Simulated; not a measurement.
# Pt3Y, a composed functional: a self-consistent calculation at fixed positions

Program: an electronic-structure code (development build), plane waves with its own PAW datasets. The cell matches entry 1537937 of the Crystallography Open Database, at 1.018 times its volume per atom.

## Input

Lengths are in Å, energies in eV and positions fractional. Keys for the starting density, mixing and convergence are left out.

```yaml
crystal:
  lattice:
    - [4.093775, 0.0, 0.0]
    - [0.0, 4.093775, 0.0]
    - [0.0, 0.0, 4.093775]
  atoms:
    - { symbol: Pt, position: [0.0, 0.5, 0.5] }
    - { symbol: Pt, position: [0.5, 0.0, 0.5] }
    - { symbol: Pt, position: [0.5, 0.5, 0.0] }
    - { symbol: "Y", position: [0.0, 0.0, 0.0] }
kpoints:
  mp_grid: { grid: [3, 3, 3], shift: [0, 0, 0] }
magnetization:
  spin_polarized: false
scf:
  occupations: { method: fermi_dirac }
hamiltonian:
  pseudopotentials: { kind: paw }
  xc:
    exchange: pbe
    correlation: pbe
    exx: { coeff: 0.247, omega: 0.116 }
basis:
  ecutwfc: 420
```

## Result

The hybrid ran on the mesh above. Its free energy and density were then corrected to a 5×5×5 mesh, by adding the change that a PBE run showed between the two meshes.

- Free energy: -41431.0126 eV per cell, -10357.7532 eV per atom (its zero depends on the PAW datasets)
- Valence electrons: 65
- k-points at the start of the run: 4
- Spin: not polarised

Electrons near each atom are the smooth valence density's integral over a sphere (radii in Å: Pt 1.40, Y 1.40). The spheres may overlap, only waves up to 11 Å⁻¹ are summed, and the values aren't ionic charges.

| Atom | Electrons |
|---|---|
| Pt 1 | 17.05 |
| Pt 2 | 17.05 |
| Pt 3 | 17.05 |
| Y 4 | 9.08 |

Long-wave Fourier components of the smooth valence density, as its integral over the cell times exp(-iG·r), in electrons:

| h k l | d, Å | Re | Im |
|---|---|---|---|
| 0 0 1 | 4.094 | -6.54 | 0.00 |
| 0 1 0 | 4.094 | -6.54 | 0.00 |
| 1 0 0 | 4.094 | -6.54 | 0.00 |
| 0 1 1 | 2.895 | -5.50 | 0.00 |
| 0 1 -1 | 2.895 | -5.50 | 0.00 |
| 1 0 1 | 2.895 | -5.50 | 0.00 |
| 1 0 -1 | 2.895 | -5.50 | 0.00 |
| 1 1 0 | 2.895 | -5.50 | 0.00 |
| 1 -1 0 | 2.895 | -5.50 | 0.00 |
| 1 1 1 | 2.364 | 28.6 | 0.00 |
| 1 1 -1 | 2.364 | 28.6 | 0.00 |
| 1 -1 1 | 2.364 | 28.6 | 0.00 |
| 1 -1 -1 | 2.364 | 28.6 | 0.00 |
| 0 0 2 | 2.047 | 22.8 | 0.00 |

This state isn't known to be the ground state.
